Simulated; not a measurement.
# O6Bi6Te, PBEsol: a self-consistent calculation at fixed positions

Program: an electronic-structure code (development build), plane waves with its own PAW datasets. The cell is a known structure type with other elements put in, at an estimated volume, with no exact symmetry. It was generated, and needn't be a real material.

## Input

Lengths are in Å, energies in eV and positions fractional. Keys for the starting density, mixing and convergence are left out.

```yaml
crystal:
  lattice:
    - [4.97204725, 2.81991444, 3.28880687]
    - [-4.9935843, 2.83520784, 3.30832241]
    - [0.00247585, -5.56383126, 3.21762883]
  atoms:
    - { symbol: O, position: [0.300732, 0.953333, 0.129714] }
    - { symbol: O, position: [0.112498, 0.293325, 0.949917] }
    - { symbol: O, position: [0.941071, 0.13602, 0.283015] }
    - { symbol: O, position: [0.729387, 0.030072, 0.898792] }
    - { symbol: O, position: [0.86034, 0.71445, 0.061157] }
    - { symbol: O, position: [0.037068, 0.898493, 0.717158] }
    - { symbol: Bi, position: [0.134, 0.289461, 0.553622] }
    - { symbol: Bi, position: [0.561942, 0.152008, 0.284287] }
    - { symbol: Bi, position: [0.294218, 0.553462, 0.130614] }
    - { symbol: Bi, position: [0.826076, 0.732995, 0.45292] }
    - { symbol: Bi, position: [0.431973, 0.863979, 0.735204] }
    - { symbol: Bi, position: [0.738347, 0.434357, 0.859801] }
    - { symbol: Te, position: [0.005427, 0.020448, 0.996336] }
kpoints:
  mp_grid: { grid: [3, 3, 3], shift: [0.0, 0.5, 0.5] }
magnetization:
  spin_polarized: false
scf:
  occupations: { method: fermi_dirac }
  lower_state_search: "off"
hamiltonian:
  pseudopotentials: { kind: paw }
  xc: pbesol
basis:
  ecutwfc: 420
```

## Result

- Free energy: -83709.3946 eV per cell, -6439.1842 eV per atom (its zero depends on the PAW datasets)
- Energy extrapolated to zero smearing: -83709.3167 eV per cell
- Valence electrons: 142
- k-points at the start of the run: 14
- Spin: not polarised

Electrons near each atom are the smooth valence density's integral over a sphere (radii in Å: O 0.95, Bi 1.40, Te 1.40). The spheres may overlap, only waves up to 11 Å⁻¹ are summed, and the values aren't ionic charges.

| Atom | Electrons |
|---|---|
| O 1 | 5.61 |
| O 2 | 5.74 |
| O 3 | 5.68 |
| O 4 | 5.75 |
| O 5 | 5.57 |
| O 6 | 5.71 |
| Bi 7 | 12.75 |
| Bi 8 | 12.76 |
| Bi 9 | 12.75 |
| Bi 10 | 12.72 |
| Bi 11 | 12.67 |
| Bi 12 | 12.72 |
| Te 13 | 14.93 |

Long-wave Fourier components of the smooth valence density, as its integral over the cell times exp(-iG·r), in electrons:

| h k l | d, Å | Re | Im |
|---|---|---|---|
| 0 1 0 | 6.501 | 17.6 | -3.33 |
| 1 0 0 | 6.470 | 16.4 | 3.02 |
| 0 0 1 | 6.318 | 19.1 | 0.40 |
| 1 -1 0 | 4.983 | 10.0 | 5.80 |
| 0 1 -1 | 4.884 | 10.0 | -1.45 |
| 1 0 -1 | 4.871 | 7.39 | -5.44 |
| 1 1 0 | 4.271 | -1.36 | -4.32 |
| 0 1 1 | 4.245 | -1.87 | 0.01 |
| 1 0 1 | 4.236 | 1.10 | 2.14 |
| 1 -1 -1 | 3.913 | -1.75 | 2.57 |
| 1 -1 1 | 3.912 | -0.80 | 0.45 |
| 1 1 -1 | 3.884 | 0.91 | -1.60 |
| 1 1 1 | 3.271 | 43.3 | -2.06 |
| 0 2 0 | 3.251 | 2.88 | 2.18 |

This state isn't known to be the ground state.
